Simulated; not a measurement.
# K4O6Pb4, r2SCAN: a self-consistent calculation at fixed positions

Program: an electronic-structure code (development build), plane waves with its own PAW datasets. The cell is strained, with displaced atoms. It was generated, and needn't be a real material.

## Input

Lengths are in Å, energies in eV and positions fractional. Keys for the starting density, mixing and convergence are left out.

```yaml
crystal:
  lattice:
    - [-4.370161, 4.295131, 4.277719]
    - [4.319963, -4.313369, 4.245759]
    - [4.350621, 4.293829, -4.295957]
  atoms:
    - { symbol: K, position: [0.078198, 0.081268, 0.063345] }
    - { symbol: K, position: [0.457535, 0.979882, 0.450106] }
    - { symbol: K, position: [0.453122, 0.519076, 0.99716] }
    - { symbol: K, position: [0.984294, 0.450979, 0.48699] }
    - { symbol: O, position: [0.273471, 0.549366, 0.276221] }
    - { symbol: O, position: [0.766029, 0.984005, 0.226675] }
    - { symbol: O, position: [0.274693, 0.25763, 0.497112] }
    - { symbol: O, position: [0.203774, 0.733881, 0.976937] }
    - { symbol: O, position: [0.520022, 0.250873, 0.226944] }
    - { symbol: O, position: [0.955279, 0.202769, 0.756083] }
    - { symbol: Pb, position: [0.489631, 0.507004, 0.510017] }
    - { symbol: Pb, position: [0.489196, 0.000352, 0.963728] }
    - { symbol: Pb, position: [0.944463, 0.482551, 0.980274] }
    - { symbol: Pb, position: [0.97024, 0.977451, 0.517193] }
kpoints:
  mp_grid: { grid: [3, 3, 3], shift: [0.0, 0.0, 0.0] }
magnetization:
  spin_polarized: false
scf:
  occupations: { method: fermi_dirac }
  lower_state_search: "off"
hamiltonian:
  pseudopotentials: { kind: paw }
  xc: r2scan
basis:
  ecutwfc: 500
```

## Result

- Free energy: -57267.1314 eV per cell, -4090.5094 eV per atom (its zero depends on the PAW datasets)
- Energy extrapolated to zero smearing: -57267.1314 eV per cell
- Valence electrons: 128
- k-points at the start of the run: 14
- Spin: not polarised

Electrons near each atom are the smooth valence density's integral over a sphere (radii in Å: K 1.40, O 0.95, Pb 1.40). The spheres may overlap, only waves up to 11 Å⁻¹ are summed, and the values aren't ionic charges.

| Atom | Electrons |
|---|---|
| K 1 | 7.89 |
| K 2 | 7.86 |
| K 3 | 7.85 |
| K 4 | 7.84 |
| O 5 | 5.61 |
| O 6 | 5.57 |
| O 7 | 5.69 |
| O 8 | 5.58 |
| O 9 | 5.61 |
| O 10 | 5.65 |
| Pb 11 | 12.28 |
| Pb 12 | 11.98 |
| Pb 13 | 11.95 |
| Pb 14 | 12.02 |

Long-wave Fourier components of the smooth valence density, as the integral over the cell of the density times exp(-iG·r), in electrons:

| h k l | d, Å | Re | Im |
|---|---|---|---|
| 1 -1 0 | 6.116 | -0.37 | 11.6 |
| 1 0 -1 | 6.114 | 2.88 | -10.3 |
| 0 0 1 | 6.088 | 0.39 | -10.4 |
| 0 1 -1 | 6.063 | 0.45 | 7.00 |
| 0 1 0 | 6.043 | 0.42 | -12.1 |
| 1 0 0 | 6.037 | -0.94 | -11.3 |
| 1 -1 -1 | 4.335 | -25.0 | -1.35 |
| 1 -1 1 | 4.294 | -24.6 | -5.29 |
| 1 1 -1 | 4.261 | -22.9 | -5.76 |
| 2 -1 -1 | 3.541 | -0.71 | 2.13 |
| 1 0 -2 | 3.535 | -3.45 | -5.60 |
| 1 -2 0 | 3.518 | 3.05 | 6.60 |
| 2 -1 0 | 3.514 | -1.70 | 4.30 |
| 0 1 -2 | 3.514 | -2.07 | 8.93 |

This state isn't known to be the ground state.
